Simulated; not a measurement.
# Co2Mn4O8, PBE +U: a self-consistent calculation at fixed positions

Program: an electronic-structure code (development build), plane waves with its own PAW datasets. The cell is a known structure type with other elements put in, at an estimated volume. It was generated, and needn't be a real material.

## Input

Lengths are in Å, energies in eV and positions fractional. Keys for the starting density, mixing and convergence are left out.

```yaml
crystal:
  lattice:
    - [0.0, 4.20697457, 4.20697457]
    - [4.20697457, 0.0, 4.20697457]
    - [4.20697457, 4.20697457, 0.0]
  atoms:
    - { symbol: Co, position: [0.0, 0.0, 0.0] }
    - { symbol: Co, position: [0.25, 0.25, 0.25] }
    - { symbol: Mn, position: [0.625, 0.625, 0.625] }
    - { symbol: Mn, position: [0.125, 0.625, 0.625] }
    - { symbol: Mn, position: [0.625, 0.625, 0.125] }
    - { symbol: Mn, position: [0.625, 0.125, 0.625] }
    - { symbol: O, position: [0.375, 0.375, 0.375] }
    - { symbol: O, position: [0.375, 0.875, 0.875] }
    - { symbol: O, position: [0.375, 0.375, 0.875] }
    - { symbol: O, position: [0.875, 0.375, 0.875] }
    - { symbol: O, position: [0.875, 0.375, 0.375] }
    - { symbol: O, position: [0.875, 0.875, 0.875] }
    - { symbol: O, position: [0.375, 0.875, 0.375] }
    - { symbol: O, position: [0.875, 0.875, 0.375] }
kpoints:
  mp_grid: { grid: [4, 4, 4], shift: [0.0, 0.0, 0.0] }
magnetization:
  spin_polarized: true
scf:
  occupations: { method: methfessel_paxton, width: 0.0917 }
hamiltonian:
  pseudopotentials: { kind: paw }
  xc: pbe
  hubbard:
    projectors: atomic
    sites:
      - { species: Co, l: d, u_eff: 2.69 }
      - { species: Mn, l: d, u_eff: 1.41 }
basis:
  ecutwfc: 420
```

## Result

- Free energy: -30380.3054 eV per cell, -2170.0218 eV per atom (its zero depends on the PAW datasets)
- Energy extrapolated to zero smearing: -30380.3058 eV per cell
- Valence electrons: 142
- k-points at the start of the run: 36 (the crystal's symmetry wasn't imposed)
- Spin: collinear
- Total spin moment of the cell: about 10.0 μB

Electrons near each atom are the smooth valence density's integral over a sphere (radii in Å: Co 1.39, Mn 1.40, O 0.95). The spheres may overlap, only waves up to 11 Å⁻¹ are summed, and the values aren't ionic charges. The spin moments are the program's own, from other spheres that don't overlap.

| Atom | Electrons | Spin moment, μB |
|---|---|---|
| Co 1 | 17.74 | -2.41 |
| Co 2 | 17.74 | -2.41 |
| Mn 3 | 14.47 | 3.63 |
| Mn 4 | 14.47 | 3.63 |
| Mn 5 | 14.47 | 3.63 |
| Mn 6 | 14.47 | 3.63 |
| O 7 | 5.70 | -0.11 |
| O 8 | 5.70 | -0.11 |
| O 9 | 5.70 | -0.11 |
| O 10 | 5.70 | -0.11 |
| O 11 | 5.70 | -0.11 |
| O 12 | 5.70 | -0.11 |
| O 13 | 5.70 | -0.11 |
| O 14 | 5.70 | -0.11 |

Long-wave Fourier components of the smooth valence density, as its integral over the cell times exp(-iG·r), in electrons:

| h k l | d, Å | Re | Im |
|---|---|---|---|
| 0 0 1 | 4.858 | -3.09 | 3.09 |
| 0 1 0 | 4.858 | -3.09 | 3.09 |
| 1 0 0 | 4.858 | -3.09 | 3.09 |
| 1 1 1 | 4.858 | -3.09 | -3.09 |
| 0 1 -1 | 2.975 | 24.7 | 0.00 |
| 1 0 -1 | 2.975 | 24.7 | 0.00 |
| 1 1 2 | 2.975 | 24.7 | 0.00 |
| 1 2 1 | 2.975 | 24.7 | 0.00 |
| 1 -1 0 | 2.975 | 24.7 | 0.00 |
| 2 1 1 | 2.975 | 24.7 | 0.00 |
| 0 1 2 | 2.537 | 24.4 | 24.4 |
| 0 2 1 | 2.537 | 24.4 | 24.4 |
| 1 0 2 | 2.537 | 24.4 | 24.4 |
| 1 1 -1 | 2.537 | 24.4 | -24.4 |

This state isn't known to be the ground state.
